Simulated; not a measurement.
# Pb2I2F2, PBE: a self-consistent calculation at fixed positions

Program: an electronic-structure code (development build), plane waves with its own PAW datasets. The cell is strained, with displaced atoms. It was generated, and needn't be a real material.

## Input

Lengths are in Å, energies in eV and positions fractional. Keys for the starting density, mixing and convergence are left out.

```yaml
crystal:
  lattice:
    - [4.283608, 0.020426, 0.078979]
    - [0.020426, 4.215629, 0.033607]
    - [0.16402, 0.069793, 8.553646]
  atoms:
    - { symbol: Pb, position: [0.271506, 0.216028, 0.185367] }
    - { symbol: Pb, position: [0.728174, 0.748915, 0.858631] }
    - { symbol: I, position: [0.257187, 0.290209, 0.660226] }
    - { symbol: I, position: [0.740242, 0.774923, 0.344509] }
    - { symbol: F, position: [0.707159, 0.168392, 0.972598] }
    - { symbol: F, position: [0.24, 0.735172, 0.010995] }
kpoints:
  mp_grid: { grid: [4, 4, 2], shift: [0.5, 0.5, 0.5] }
magnetization:
  spin_polarized: false
scf:
  occupations: { method: cold, width: 0.0272 }
  lower_state_search: "off"
hamiltonian:
  pseudopotentials: { kind: paw }
  xc: pbe
basis:
  ecutwfc: 420
```

## Result

- Free energy: -40457.8660 eV per cell, -6742.9777 eV per atom (its zero depends on the PAW datasets)
- Energy extrapolated to zero smearing: -40457.8660 eV per cell
- Valence electrons: 76
- k-points at the start of the run: 16
- Spin: not polarised

Electrons near each atom are the smooth valence density's integral over a sphere (radii in Å: Pb 1.40, I 1.40, F 0.96). The spheres may overlap, only waves up to 11 Å⁻¹ are summed, and the values aren't ionic charges.

| Atom | Electrons |
|---|---|
| Pb 1 | 11.78 |
| Pb 2 | 11.94 |
| I 3 | 15.11 |
| I 4 | 15.10 |
| F 5 | 6.74 |
| F 6 | 6.67 |

Long-wave Fourier components of the smooth valence density, as its integral over the cell times exp(-iG·r), in electrons:

| h k l | d, Å | Re | Im |
|---|---|---|---|
| 0 0 1 | 8.548 | 9.15 | -0.74 |
| 1 0 0 | 4.281 | -5.28 | -0.27 |
| 0 0 2 | 4.274 | -7.13 | 3.97 |
| 0 1 0 | 4.215 | 3.21 | 1.22 |
| 1 0 1 | 3.887 | 1.80 | 1.61 |
| 0 1 1 | 3.804 | 9.52 | -2.77 |
| 1 0 -1 | 3.772 | -5.26 | 1.55 |
| 0 1 -1 | 3.757 | -2.30 | 8.05 |
| 1 0 2 | 3.083 | -34.1 | 2.72 |
| 0 1 2 | 3.025 | -27.0 | 8.37 |
| 1 1 0 | 3.017 | -25.3 | 7.02 |
| 1 -1 0 | 2.990 | 23.2 | 4.16 |
| 0 1 -2 | 2.978 | 29.6 | 1.29 |
| 1 0 -2 | 2.970 | 33.6 | 4.55 |

This state isn't known to be the ground state.
